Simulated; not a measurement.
# Sr2H2Br2, HSE06: a self-consistent calculation at fixed positions

Program: an electronic-structure code (development build), plane waves with its own PAW datasets. The cell is strained, with displaced atoms. It was generated, and needn't be a real material.

## Input

Lengths are in Å, energies in eV and positions fractional. Keys for the starting density, mixing and convergence are left out.

```yaml
crystal:
  lattice:
    - [4.208306, -0.016815, 0.012914]
    - [-0.016815, 4.184029, -0.018105]
    - [0.022131, -0.031026, 7.156777]
  atoms:
    - { symbol: Sr, position: [0.022292, 0.52325, 0.183693] }
    - { symbol: Sr, position: [0.480162, 0.993349, 0.817532] }
    - { symbol: H, position: [0.935649, 0.009223, 0.997483] }
    - { symbol: H, position: [0.507726, 0.50495, 0.027273] }
    - { symbol: Br, position: [0.976542, 0.570029, 0.697685] }
    - { symbol: Br, position: [0.543369, 0.069961, 0.30895] }
kpoints:
  mp_grid: { grid: [3, 3, 2], shift: [0, 0, 0] }
magnetization:
  spin_polarized: false
scf:
  occupations: { method: fermi_dirac, width: 0.0539 }
hamiltonian:
  pseudopotentials: { kind: paw }
  xc: hse06
basis:
  ecutwfc: 420
```

## Result

The hybrid ran on the mesh above. Its free energy and density were then corrected to a 4×4×3 mesh, by adding the change that a PBE run showed between the two meshes.

- Free energy: -12703.5379 eV per cell, -2117.2563 eV per atom (its zero depends on the PAW datasets)
- Valence electrons: 36
- k-points at the start of the run: 10
- Spin: not polarised

Electrons near each atom are the smooth valence density's integral over a sphere (radii in Å: Sr 1.40, H 0.66, Br 1.40). The spheres may overlap, only waves up to 11 Å⁻¹ are summed, and the values aren't ionic charges.

| Atom | Electrons |
|---|---|
| Sr 1 | 8.04 |
| Sr 2 | 8.04 |
| H 3 | 0.67 |
| H 4 | 0.67 |
| Br 5 | 6.20 |
| Br 6 | 6.19 |

Long-wave Fourier components of the smooth valence density, as the integral over the cell of the density times exp(-iG·r), in electrons:

| h k l | d, Å | Re | Im |
|---|---|---|---|
| 0 0 1 | 7.157 | 4.77 | -0.12 |
| 1 0 0 | 4.208 | 0.03 | 0.66 |
| 0 1 0 | 4.184 | 0.07 | 1.17 |
| 1 0 1 | 3.637 | 0.39 | -3.64 |
| 0 1 -1 | 3.626 | 2.54 | -3.31 |
| 1 0 -1 | 3.618 | -0.34 | 2.09 |
| 0 1 1 | 3.598 | -2.66 | 4.25 |
| 0 0 2 | 3.578 | -11.4 | 0.04 |
| 1 -1 0 | 2.979 | -12.8 | -2.11 |
| 1 1 0 | 2.955 | -12.0 | 3.38 |
| 1 -1 1 | 2.760 | 0.80 | 1.00 |
| 1 -1 -1 | 2.740 | -1.57 | 0.54 |
| 1 0 2 | 2.734 | -0.51 | -8.54 |
| 1 1 -1 | 2.733 | -2.84 | 0.28 |

This state isn't known to be the ground state.
